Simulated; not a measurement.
# AsMg2Sb2, PBE with spin-orbit coupling: a self-consistent calculation at fixed positions

Program: an electronic-structure code (development build), plane waves with its own PAW datasets. The cell is a known structure type with other elements put in, at an estimated volume. It was generated, and needn't be a real material.

## Input

Lengths are in Å, energies in eV and positions fractional. Keys for the starting density, mixing and convergence are left out.

```yaml
crystal:
  lattice:
    - [2.208506, 3.825241, 0.0]
    - [-2.208506, 3.825241, 0.0]
    - [0.0, 0.0, 7.336985]
  atoms:
    - { symbol: As, position: [0.0, 0.0, 0.0] }
    - { symbol: Mg, position: [0.3333, 0.3334, 0.6308] }
    - { symbol: Mg, position: [0.6667, 0.6666, 0.3692] }
    - { symbol: Sb, position: [0.3333, 0.3334, 0.2508] }
    - { symbol: Sb, position: [0.6667, 0.6666, 0.7492] }
kpoints:
  mp_grid: { grid: [5, 5, 3], shift: [0.0, 0.0, 0.5] }
magnetization:
  noncollinear: true
  spin_orbit: true
scf:
  occupations: { method: gaussian, width: 0.0167 }
hamiltonian:
  pseudopotentials: { kind: paw_fr }
  xc: pbe
basis:
  ecutwfc: 420
```

## Result

- Free energy: -21677.1583 eV per cell, -4335.4317 eV per atom (its zero depends on the PAW datasets)
- Energy extrapolated to zero smearing: -21677.1581 eV per cell
- Valence electrons: 65
- k-points at the start of the run: 24
- Spin: spinor wavefunctions, with every site's spin moment under 0.01 μB

Electrons near each atom are the smooth valence density's integral over a sphere (radii in Å: As 1.40, Mg 1.40, Sb 1.40). The spheres may overlap, only waves up to 11 Å⁻¹ are summed, and the values aren't ionic charges.

| Atom | Electrons |
|---|---|
| As 1 | 13.63 |
| Mg 2 | 9.12 |
| Mg 3 | 9.12 |
| Sb 4 | 13.25 |
| Sb 5 | 13.25 |

Long-wave Fourier components of the smooth valence density, as its integral over the cell times exp(-iG·r), in electrons:

| h k l | d, Å | Re | Im |
|---|---|---|---|
| 0 0 1 | 7.337 | 1.16 | 0.00 |
| 0 1 0 | 3.825 | -6.98 | 0.00 |
| 1 0 0 | 3.825 | -6.96 | 0.00 |
| 1 1 0 | 3.825 | -6.96 | 0.00 |
| 0 0 2 | 3.668 | -10.6 | 0.00 |
| 0 1 1 | 3.392 | 8.39 | 0.00 |
| 0 1 -1 | 3.392 | 23.4 | 0.00 |
| 1 0 1 | 3.392 | 8.38 | 0.00 |
| 1 0 -1 | 3.392 | 23.4 | 0.00 |
| 1 1 1 | 3.392 | 23.4 | 0.00 |
| 1 1 -1 | 3.392 | 8.38 | 0.00 |
| 0 1 2 | 2.648 | 6.18 | 0.00 |
| 0 1 -2 | 2.648 | 28.8 | 0.00 |
| 1 0 2 | 2.648 | 6.17 | 0.00 |

This state isn't known to be the ground state.
